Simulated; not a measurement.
# Rh4Si4DyAg, PBE: a self-consistent calculation at fixed positions

Program: an electronic-structure code (development build), plane waves with its own PAW datasets. The cell is a crystal's, with a point defect. It was generated, and needn't be a real material.

## Input

Lengths are in Å, energies in eV and positions fractional. Keys for the starting density, mixing and convergence are left out.

```yaml
crystal:
  lattice:
    - [-1.971583, 2.058534, 4.909177]
    - [3.991535, -0.011379, 0.024195]
    - [-0.022759, 8.077987, 0.054016]
  atoms:
    - { symbol: Rh, position: [0.503174, 0.220645, 0.620442] }
    - { symbol: Rh, position: [0.529741, 0.266891, 0.118416] }
    - { symbol: Rh, position: [0.468215, 0.725461, 0.871663] }
    - { symbol: Rh, position: [0.504957, 0.76109, 0.358101] }
    - { symbol: Si, position: [0.770274, 0.390612, 0.318132] }
    - { symbol: Si, position: [0.759496, 0.351896, 0.790736] }
    - { symbol: Si, position: [0.260105, 0.640655, 0.171135] }
    - { symbol: Si, position: [0.253879, 0.634079, 0.69554] }
    - { symbol: Dy, position: [0.974972, 0.987931, 0.011423] }
    - { symbol: Ag, position: [0.993547, 0.998697, 0.502416] }
kpoints:
  mp_grid: { grid: [4, 5, 3], shift: [0.0, 0.5, 0.5] }
magnetization:
  spin_polarized: false
scf:
  occupations: { method: fermi_dirac }
  lower_state_search: "off"
hamiltonian:
  pseudopotentials: { kind: paw }
  xc: pbe
basis:
  ecutwfc: 420
```

## Result

- Free energy: -46353.9649 eV per cell, -4635.3965 eV per atom (its zero depends on the PAW datasets)
- Energy extrapolated to zero smearing: -46353.5454 eV per cell
- Valence electrons: 123
- k-points at the start of the run: 31
- Spin: not polarised

Electrons near each atom are the smooth valence density's integral over a sphere (radii in Å: Rh 1.40, Si 1.40, Dy 1.40, Ag 1.40). The spheres may overlap, only waves up to 11 Å⁻¹ are summed, and the values aren't ionic charges.

| Atom | Electrons |
|---|---|
| Rh 1 | 16.72 |
| Rh 2 | 16.59 |
| Rh 3 | 16.78 |
| Rh 4 | 16.56 |
| Si 5 | 3.92 |
| Si 6 | 3.81 |
| Si 7 | 4.03 |
| Si 8 | 4.17 |
| Dy 9 | 17.97 |
| Ag 10 | 17.91 |

Long-wave Fourier components of the smooth valence density, as its integral over the cell times exp(-iG·r), in electrons:

| h k l | d, Å | Re | Im |
|---|---|---|---|
| 0 0 1 | 7.434 | 1.63 | -1.40 |
| 1 0 1 | 5.118 | 3.47 | 0.37 |
| 1 0 0 | 4.907 | -23.6 | 3.73 |
| 1 0 2 | 3.753 | 30.3 | 0.82 |
| 0 0 2 | 3.717 | 22.4 | -3.14 |
| 0 1 0 | 3.713 | 24.1 | 1.47 |
| 1 -1 0 | 3.682 | 18.9 | 2.15 |
| 1 -1 1 | 3.525 | 1.40 | -0.59 |
| 0 1 1 | 3.523 | -3.17 | 1.43 |
| 1 0 -1 | 3.512 | -4.37 | 0.94 |
| 0 1 -1 | 3.152 | -5.03 | 1.87 |
| 1 -1 -1 | 3.112 | 0.27 | 3.37 |
| 1 -1 2 | 2.847 | -12.6 | -2.58 |
| 0 1 2 | 2.831 | -12.5 | -6.61 |

This state isn't known to be the ground state.
